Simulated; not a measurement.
# Mg2Ca3Si2, a composed functional: a self-consistent calculation at fixed positions

Program: an electronic-structure code (development build), plane waves with its own PAW datasets. The cell is a known structure type with other elements put in, then strained and with its atoms displaced. It was generated, and needn't be a real material.

## Input

Lengths are in Å, energies in eV and positions fractional. Keys for the starting density, mixing and convergence are left out.

```yaml
crystal:
  lattice:
    - [0.019908, 0.038851, 4.525787]
    - [3.966867, 0.000992, 0.017403]
    - [1.975742, 9.030637, -2.176763]
  atoms:
    - { symbol: Mg, position: [0.388325, 0.036179, 0.872494] }
    - { symbol: Mg, position: [0.588827, 0.06075, 0.120398] }
    - { symbol: Ca, position: [0.150056, 0.785796, 0.365782] }
    - { symbol: Ca, position: [0.78548, 0.224837, 0.612695] }
    - { symbol: Ca, position: [0.04176, 0.521538, 0.994431] }
    - { symbol: Si, position: [0.329474, 0.6442, 0.723653] }
    - { symbol: Si, position: [0.678549, 0.378946, 0.309158] }
kpoints:
  mp_grid: { grid: [3, 3, 1], shift: [0, 0, 0] }
magnetization:
  spin_polarized: false
scf:
  occupations: { method: fermi_dirac }
hamiltonian:
  pseudopotentials: { kind: paw }
  xc: { exchange: pbe, correlation: pbe, exx: { coeff: 0.202 } }
basis:
  ecutwfc: 420
```

## Result

The hybrid ran on the mesh above. Its free energy and density were then corrected to a 4×5×2 mesh, by adding the change that a PBE run showed between the two meshes.

- Free energy: -10573.1350 eV per cell, -1510.4479 eV per atom (its zero depends on the PAW datasets)
- Valence electrons: 58
- k-points at the start of the run: 5
- Spin: not polarised

Electrons near each atom are the smooth valence density's integral over a sphere (radii in Å: Mg 1.40, Ca 1.40, Si 1.40). The spheres may overlap, only waves up to 11 Å⁻¹ are summed, and the values aren't ionic charges.

| Atom | Electrons |
|---|---|
| Mg 1 | 9.43 |
| Mg 2 | 9.26 |
| Ca 3 | 8.47 |
| Ca 4 | 8.45 |
| Ca 5 | 8.48 |
| Si 6 | 3.33 |
| Si 7 | 3.33 |

Long-wave Fourier components of the smooth valence density, as its integral over the cell times exp(-iG·r), in electrons:

| h k l | d, Å | Re | Im |
|---|---|---|---|
| 0 0 1 | 9.049 | 7.75 | -0.05 |
| 0 0 2 | 4.524 | 3.71 | 1.47 |
| 1 0 0 | 4.408 | -2.55 | -1.64 |
| 1 0 -1 | 4.372 | -7.91 | -2.55 |
| 0 1 1 | 3.875 | 8.60 | -1.57 |
| 0 1 0 | 3.874 | 8.28 | -3.73 |
| 1 0 1 | 3.650 | -4.29 | -5.46 |
| 1 0 -2 | 3.591 | -11.8 | -2.59 |
| 0 1 2 | 3.315 | -15.9 | -1.41 |
| 0 1 -1 | 3.314 | -2.32 | -1.50 |
| 0 0 3 | 3.016 | 5.05 | 0.89 |
| 1 1 0 | 2.996 | -2.84 | 6.18 |
| 1 -1 -1 | 2.970 | -5.50 | -1.77 |
| 1 1 1 | 2.854 | -12.6 | 1.00 |

This state isn't known to be the ground state.
